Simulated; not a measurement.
# Ta2O6Cd2, r2SCAN: a self-consistent calculation at fixed positions

Program: an electronic-structure code (development build), plane waves with its own PAW datasets. The cell is a known structure type with other elements put in, at an estimated volume, with no exact symmetry. It was generated, and needn't be a real material.

## Input

Lengths are in Å, energies in eV and positions fractional. Keys for the starting density, mixing and convergence are left out.

```yaml
crystal:
  lattice:
    - [5.45942262, -0.11548388, 0.10130534]
    - [-2.82972376, 4.92709647, -0.02271967]
    - [0.15045835, -3.21955718, 4.65833302]
  atoms:
    - { symbol: Ta, position: [0.004522, 0.998475, 0.989758] }
    - { symbol: Ta, position: [0.499189, 0.997545, 0.496435] }
    - { symbol: O, position: [0.812641, 0.512291, 0.758227] }
    - { symbol: O, position: [0.240061, 0.052209, 0.744905] }
    - { symbol: O, position: [0.702399, 0.944633, 0.754872] }
    - { symbol: O, position: [0.744004, 0.943035, 0.249775] }
    - { symbol: O, position: [0.206108, 0.512471, 0.251195] }
    - { symbol: O, position: [0.308454, 0.058321, 0.2596] }
    - { symbol: Cd, position: [0.253757, 0.500631, 0.745163] }
    - { symbol: Cd, position: [0.743732, 0.493422, 0.241485] }
kpoints:
  mp_grid: { grid: [4, 5, 4], shift: [0.0, 0.0, 0.0] }
magnetization:
  spin_polarized: false
scf:
  occupations: { method: tetrahedron }
  lower_state_search: "off"
hamiltonian:
  pseudopotentials: { kind: paw }
  xc: r2scan
basis:
  ecutwfc: 500
```

## Result

- Free energy: -39842.4668 eV per cell, -3984.2467 eV per atom (its zero depends on the PAW datasets)
- Valence electrons: 102
- k-points at the start of the run: 42
- Spin: not polarised

Electrons near each atom are the smooth valence density's integral over a sphere (radii in Å: Ta 1.40, O 0.95, Cd 1.40). The spheres may overlap, only waves up to 11 Å⁻¹ are summed, and the values aren't ionic charges.

| Atom | Electrons |
|---|---|
| Ta 1 | 11.88 |
| Ta 2 | 11.85 |
| O 3 | 5.77 |
| O 4 | 5.88 |
| O 5 | 5.77 |
| O 6 | 5.84 |
| O 7 | 5.77 |
| O 8 | 5.76 |
| Cd 9 | 18.52 |
| Cd 10 | 18.53 |

Long-wave Fourier components of the smooth valence density, as its integral over the cell times exp(-iG·r), in electrons:

| h k l | d, Å | Re | Im |
|---|---|---|---|
| 0 0 1 | 4.674 | 0.28 | 0.37 |
| 0 1 -1 | 4.579 | -0.05 | -0.28 |
| 1 -1 0 | 4.542 | 0.74 | -0.19 |
| 1 0 0 | 4.485 | -0.89 | -0.37 |
| 1 -1 1 | 4.036 | -5.58 | 0.48 |
| 0 1 0 | 4.021 | -5.49 | 0.51 |
| 1 0 -1 | 3.823 | -5.41 | -0.38 |
| 1 0 1 | 2.857 | 30.5 | 3.69 |
| 1 -2 1 | 2.841 | 28.3 | 0.60 |
| 0 1 -2 | 2.828 | 30.1 | -3.30 |
| 1 -1 -1 | 2.805 | 29.8 | -2.57 |
| 1 1 -1 | 2.738 | 27.3 | -0.38 |
| 2 -1 0 | 2.727 | 27.3 | -0.94 |
| 1 -1 2 | 2.455 | -0.79 | -0.09 |

This state isn't known to be the ground state.
